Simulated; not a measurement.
# Rb2KF6V, r2SCAN: a self-consistent calculation at fixed positions

Program: an electronic-structure code (development build), plane waves with its own PAW datasets. The cell is disordered. It was generated, and needn't be a real material.

## Input

Lengths are in Å, energies in eV and positions fractional. Keys for the starting density, mixing and convergence are left out.

```yaml
crystal:
  lattice:
    - [5.83104, -0.150867, 0.351768]
    - [0.794265, 5.775936, -0.403059]
    - [0.797663, 0.254437, 5.290265]
  atoms:
    - { symbol: Rb, position: [0.185067, 0.71398, 0.093496] }
    - { symbol: Rb, position: [0.923218, 0.239844, 0.860364] }
    - { symbol: K, position: [0.686721, 0.740655, 0.598471] }
    - { symbol: F, position: [0.359381, 0.045055, 0.800038] }
    - { symbol: F, position: [0.470691, 0.331012, 0.049248] }
    - { symbol: F, position: [0.610166, 0.51026, 0.223792] }
    - { symbol: F, position: [0.550275, 0.011352, 0.987563] }
    - { symbol: F, position: [0.371216, 0.512086, 0.49176] }
    - { symbol: F, position: [0.68366, 0.273251, 0.472135] }
    - { symbol: V, position: [0.363295, 0.119915, 0.389801] }
kpoints:
  mp_grid: { grid: [3, 3, 4], shift: [0.0, 0.0, 0.0] }
magnetization:
  spin_polarized: false
scf:
  occupations: { method: fermi_dirac }
  lower_state_search: "off"
hamiltonian:
  pseudopotentials: { kind: paw }
  xc: r2scan
basis:
  ecutwfc: 500
```

## Result

- Free energy: -15867.5451 eV per cell, -1586.7545 eV per atom (its zero depends on the PAW datasets)
- Energy extrapolated to zero smearing: -15867.3838 eV per cell
- Valence electrons: 82
- k-points at the start of the run: 19
- Spin: not polarised

Electrons near each atom are the smooth valence density's integral over a sphere (radii in Å: Rb 1.40, K 1.40, F 0.96, V 1.40). The spheres may overlap, only waves up to 11 Å⁻¹ are summed, and the values aren't ionic charges.

| Atom | Electrons |
|---|---|
| Rb 1 | 7.49 |
| Rb 2 | 7.51 |
| K 3 | 7.88 |
| F 4 | 6.75 |
| F 5 | 6.69 |
| F 6 | 6.70 |
| F 7 | 6.76 |
| F 8 | 6.69 |
| F 9 | 6.68 |
| V 10 | 11.54 |

Long-wave Fourier components of the smooth valence density, as its integral over the cell times exp(-iG·r), in electrons:

| h k l | d, Å | Re | Im |
|---|---|---|---|
| 0 1 0 | 5.810 | 1.91 | -14.3 |
| 1 0 0 | 5.684 | -30.7 | -3.38 |
| 0 0 1 | 5.239 | -1.46 | -4.45 |
| 1 0 1 | 4.327 | 1.00 | 5.64 |
| 1 1 0 | 4.303 | -1.52 | 0.91 |
| 0 1 -1 | 3.937 | 6.24 | -9.25 |
| 1 -1 0 | 3.859 | -2.25 | -14.2 |
| 0 1 1 | 3.846 | 4.10 | 10.5 |
| 1 1 1 | 3.580 | 8.76 | -5.71 |
| 1 0 -1 | 3.506 | 7.41 | -9.94 |
| 1 -1 1 | 3.370 | -20.9 | -2.85 |
| 1 1 -1 | 3.118 | -5.34 | 10.5 |
| 0 2 0 | 2.905 | 0.61 | -9.91 |
| 1 -1 -1 | 2.897 | 0.38 | 4.21 |

This state isn't known to be the ground state.
